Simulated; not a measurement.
# PaNa3F8, PBE: a self-consistent calculation at fixed positions

Program: an electronic-structure code (development build), plane waves with its own PAW datasets. The cell is strained, with displaced atoms. It was generated, and needn't be a real material.

## Input

Lengths are in Å, energies in eV and positions fractional. Keys for the starting density, mixing and convergence are left out.

```yaml
crystal:
  lattice:
    - [0.043018, 5.643219, -0.128918]
    - [5.444723, 0.043018, 0.137623]
    - [2.606688, 2.971624, -5.401217]
  atoms:
    - { symbol: Pa, position: [0.995366, 0.004482, 0.99613] }
    - { symbol: Na, position: [0.256805, 0.748107, 0.487959] }
    - { symbol: Na, position: [0.744154, 0.260679, 0.489877] }
    - { symbol: Na, position: [0.500853, 0.50288, 0.989048] }
    - { symbol: F, position: [0.346613, 0.34677, 0.770562] }
    - { symbol: F, position: [0.34797, 0.871549, 0.757802] }
    - { symbol: F, position: [0.872889, 0.872422, 0.776104] }
    - { symbol: F, position: [0.902093, 0.360008, 0.75052] }
    - { symbol: F, position: [0.658535, 0.121697, 0.228364] }
    - { symbol: F, position: [0.650966, 0.666029, 0.230939] }
    - { symbol: F, position: [0.123046, 0.644971, 0.232698] }
    - { symbol: F, position: [0.098979, 0.100212, 0.246462] }
kpoints:
  mp_grid: { grid: [4, 4, 4], shift: [0.5, 0.0, 0.0] }
magnetization:
  spin_polarized: false
scf:
  occupations: { method: fermi_dirac, width: 0.0986 }
  lower_state_search: "off"
hamiltonian:
  pseudopotentials: { kind: paw }
  xc: pbe
basis:
  ecutwfc: 420
```

## Result

- Free energy: -24591.7181 eV per cell, -2049.3098 eV per atom (its zero depends on the PAW datasets)
- Energy extrapolated to zero smearing: -24591.7181 eV per cell
- Valence electrons: 96
- k-points at the start of the run: 32
- Spin: not polarised

Electrons near each atom are the smooth valence density's integral over a sphere (radii in Å: Pa 1.40, Na 1.40, F 0.96). The spheres may overlap, only waves up to 11 Å⁻¹ are summed, and the values aren't ionic charges.

| Atom | Electrons |
|---|---|
| Pa 1 | 9.80 |
| Na 2 | 8.34 |
| Na 3 | 8.30 |
| Na 4 | 8.29 |
| F 5 | 6.73 |
| F 6 | 6.72 |
| F 7 | 6.72 |
| F 8 | 6.71 |
| F 9 | 6.76 |
| F 10 | 6.74 |
| F 11 | 6.71 |
| F 12 | 6.72 |

Long-wave Fourier components of the smooth valence density, as its integral over the cell times exp(-iG·r), in electrons:

| h k l | d, Å | Re | Im |
|---|---|---|---|
| 0 0 1 | 5.396 | 5.77 | -0.33 |
| 1 0 1 | 5.097 | 5.55 | 0.28 |
| 0 1 0 | 4.960 | 3.75 | 1.42 |
| 1 0 0 | 4.903 | 4.98 | 0.40 |
| 0 1 1 | 4.760 | 4.90 | -1.10 |
| 1 1 1 | 3.949 | 0.18 | -0.84 |
| 1 -1 0 | 3.881 | -0.17 | 2.01 |
| 1 -1 1 | 3.259 | 27.2 | 2.33 |
| 1 1 0 | 3.193 | 25.4 | -0.17 |
| 1 1 2 | 3.180 | 24.4 | 2.33 |
| 1 0 2 | 3.100 | -4.92 | 0.25 |
| 0 1 -1 | 3.074 | -4.06 | 2.31 |
| 1 -1 -1 | 3.052 | 25.2 | -0.61 |
| 1 0 -1 | 2.970 | -5.50 | 1.26 |

This state isn't known to be the ground state.
